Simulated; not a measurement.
# YbN, r2SCAN: a self-consistent calculation at fixed positions

Program: an electronic-structure code (development build), plane waves with its own PAW datasets. The cell is a known structure type with other elements put in, at an estimated volume. It was generated, and needn't be a real material.

## Input

Lengths are in Å, energies in eV and positions fractional. Keys for the starting density, mixing and convergence are left out.

```yaml
crystal:
  lattice:
    - [0.0, 2.325366, 2.325366]
    - [2.325366, 0.0, 2.325366]
    - [2.325366, 2.325366, 0.0]
  atoms:
    - { symbol: Yb, position: [0.0, 0.0, 0.0] }
    - { symbol: "N", position: [0.5, 0.5, 0.5] }
kpoints:
  mp_grid: { grid: [7, 7, 7], shift: [0.0, 0.0, 0.0] }
magnetization:
  spin_polarized: false
scf:
  occupations: { method: fermi_dirac }
  lower_state_search: "off"
hamiltonian:
  pseudopotentials: { kind: paw }
  xc: r2scan
basis:
  ecutwfc: 500
```

## Result

- Free energy: -14193.5931 eV per cell, -7096.7966 eV per atom (its zero depends on the PAW datasets)
- Energy extrapolated to zero smearing: -14193.5362 eV per cell
- Valence electrons: 29
- k-points at the start of the run: 20
- Spin: not polarised

Electrons near each atom are the smooth valence density's integral over a sphere (radii in Å: Yb 1.40, N 1.02). The spheres may overlap, only waves up to 11 Å⁻¹ are summed, and the values aren't ionic charges.

| Atom | Electrons |
|---|---|
| Yb 1 | 22.39 |
| N 2 | 4.96 |

Long-wave Fourier components of the smooth valence density, as its integral over the cell times exp(-iG·r), in electrons:

| h k l | d, Å | Re | Im |
|---|---|---|---|
| 0 1 0 | 2.685 | 12.1 | 0.00 |
| 1 0 0 | 2.685 | 12.1 | 0.00 |
| 1 1 1 | 2.685 | 12.1 | 0.00 |
| 0 0 1 | 2.685 | 12.1 | 0.00 |
| 0 1 1 | 2.325 | 16.4 | 0.00 |
| 1 0 1 | 2.325 | 16.4 | 0.00 |
| 1 1 0 | 2.325 | 16.4 | 0.00 |
| 1 1 2 | 1.644 | 10.5 | 0.00 |
| 1 2 1 | 1.644 | 10.5 | 0.00 |
| 1 -1 0 | 1.644 | 10.5 | 0.00 |
| 2 1 1 | 1.644 | 10.5 | 0.00 |
| 0 1 -1 | 1.644 | 10.5 | 0.00 |
| 1 0 -1 | 1.644 | 10.5 | 0.00 |
| 0 2 1 | 1.402 | 6.18 | 0.00 |

This state isn't known to be the ground state.
